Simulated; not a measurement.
# Se2Rh2, PBE with spin-orbit coupling: a self-consistent calculation at fixed positions

Program: an electronic-structure code (development build), plane waves with its own PAW datasets. The cell is strained, with displaced atoms. It was generated, and needn't be a real material.

## Input

Lengths are in Å, energies in eV and positions fractional. Keys for the starting density, mixing and convergence are left out.

```yaml
crystal:
  lattice:
    - [1.870229, 3.216079, 0.00352]
    - [-1.869404, 3.215602, 0.016395]
    - [-0.019506, 0.01742, 5.647957]
  atoms:
    - { symbol: Se, position: [0.348082, 0.442162, 0.213828] }
    - { symbol: Se, position: [0.716568, 0.641756, 0.739309] }
    - { symbol: Rh, position: [0.046623, 0.980203, 0.939901], spin: 1, spin_axis: [-0.00345, 0.00308, 0.99999] }
    - { symbol: Rh, position: [0.970478, 0.07048, 0.499628], spin: 1, spin_axis: [-0.00345, 0.00308, 0.99999] }
kpoints:
  mp_grid: { grid: [6, 6, 3], shift: [0.5, 0.5, 0.0] }
magnetization:
  noncollinear: true
  spin_orbit: true
scf:
  occupations: { method: fermi_dirac }
hamiltonian:
  pseudopotentials: { kind: paw_fr }
  xc: pbe
basis:
  ecutwfc: 420
```

## Result

- Free energy: -23747.8334 eV per cell, -5936.9583 eV per atom (its zero depends on the PAW datasets)
- Energy extrapolated to zero smearing: -23747.7861 eV per cell
- Valence electrons: 66
- k-points at the start of the run: 108
- Spin: spinor wavefunctions, with every site's spin moment under 0.01 μB

Electrons near each atom are the smooth valence density's integral over a sphere (radii in Å: Se 1.40, Rh 1.40). The spheres may overlap, only waves up to 11 Å⁻¹ are summed, and the values aren't ionic charges.

| Atom | Electrons |
|---|---|
| Se 1 | 15.17 |
| Se 2 | 15.48 |
| Rh 3 | 16.61 |
| Rh 4 | 16.43 |

Long-wave Fourier components of the smooth valence density, as its integral over the cell times exp(-iG·r), in electrons:

| h k l | d, Å | Re | Im |
|---|---|---|---|
| 0 0 1 | 5.648 | 1.17 | 5.71 |
| 1 0 0 | 3.233 | 13.1 | 0.63 |
| 0 1 0 | 3.232 | 3.81 | 1.31 |
| 1 1 0 | 3.216 | 17.8 | -2.58 |
| 0 0 2 | 2.824 | -2.04 | 1.05 |
| 0 1 1 | 2.817 | -13.7 | 10.9 |
| 1 0 -1 | 2.809 | 15.1 | -14.5 |
| 1 0 1 | 2.803 | -19.4 | 0.08 |
| 1 1 1 | 2.802 | 18.9 | -1.50 |
| 0 1 -1 | 2.795 | 10.5 | -2.48 |
| 1 1 -1 | 2.787 | -17.8 | 9.07 |
| 0 1 2 | 2.136 | 23.0 | 2.91 |
| 1 0 -2 | 2.130 | 18.7 | -9.28 |
| 1 1 2 | 2.128 | 19.2 | 1.20 |

This state isn't known to be the ground state.
